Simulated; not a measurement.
# CoSe4PbNi2, PBE: a self-consistent calculation at fixed positions

Program: an electronic-structure code (development build), plane waves with its own PAW datasets. The cell is a known structure type with other elements put in, then strained and with its atoms displaced. It was generated, and needn't be a real material.

## Input

Lengths are in Å, energies in eV and positions fractional. Keys for the starting density, mixing and convergence are left out.

```yaml
crystal:
  lattice:
    - [-0.070624, 5.789624, 0.056639]
    - [5.673919, -0.070624, -0.009759]
    - [2.811389, 2.802964, -5.614032]
  atoms:
    - { symbol: Co, position: [0.026434, 0.983993, 0.988232] }
    - { symbol: Se, position: [0.351824, 0.356628, 0.740022] }
    - { symbol: Se, position: [0.618635, 0.059405, 0.268277] }
    - { symbol: Se, position: [0.85938, 0.888891, 0.761718] }
    - { symbol: Se, position: [0.124485, 0.618951, 0.265345] }
    - { symbol: Pb, position: [0.506894, 0.487081, 0.021025] }
    - { symbol: Ni, position: [0.757255, 0.213888, 0.503045] }
    - { symbol: Ni, position: [0.262454, 0.738012, 0.498248] }
kpoints:
  mp_grid: { grid: [4, 4, 3], shift: [0.0, 0.0, 0.0] }
magnetization:
  spin_polarized: false
scf:
  occupations: { method: fermi_dirac }
  lower_state_search: "off"
hamiltonian:
  pseudopotentials: { kind: paw }
  xc: pbe
basis:
  ecutwfc: 420
```

## Result

- Free energy: -50587.9864 eV per cell, -6323.4983 eV per atom (its zero depends on the PAW datasets)
- Energy extrapolated to zero smearing: -50587.8380 eV per cell
- Valence electrons: 131
- k-points at the start of the run: 26
- Spin: not polarised

Electrons near each atom are the smooth valence density's integral over a sphere (radii in Å: Co 1.39, Se 1.40, Pb 1.40, Ni 1.38). The spheres may overlap, only waves up to 11 Å⁻¹ are summed, and the values aren't ionic charges.

| Atom | Electrons |
|---|---|
| Co 1 | 16.55 |
| Se 2 | 15.07 |
| Se 3 | 15.13 |
| Se 4 | 15.19 |
| Se 5 | 15.12 |
| Pb 6 | 12.19 |
| Ni 7 | 17.44 |
| Ni 8 | 17.61 |

Long-wave Fourier components of the smooth valence density, as its integral over the cell times exp(-iG·r), in electrons:

| h k l | d, Å | Re | Im |
|---|---|---|---|
| 0 0 1 | 5.637 | -9.13 | -0.10 |
| 1 0 0 | 5.190 | 3.70 | -2.79 |
| 1 0 1 | 5.108 | 5.83 | 2.66 |
| 0 1 1 | 5.074 | 9.23 | 3.17 |
| 0 1 0 | 5.061 | 11.4 | 3.38 |
| 1 -1 0 | 4.102 | -5.92 | 9.37 |
| 1 1 1 | 4.002 | -6.68 | -3.09 |
| 1 -1 -1 | 3.342 | 48.9 | -55.8 |
| 1 -1 1 | 3.291 | 52.9 | 33.7 |
| 1 1 0 | 3.281 | 40.7 | 46.2 |
| 1 1 2 | 3.246 | 52.4 | -42.6 |
| 1 0 -1 | 3.180 | 6.76 | -3.44 |
| 0 1 2 | 3.137 | -0.32 | 5.79 |
| 0 1 -1 | 3.128 | -1.68 | -0.36 |

This state isn't known to be the ground state.
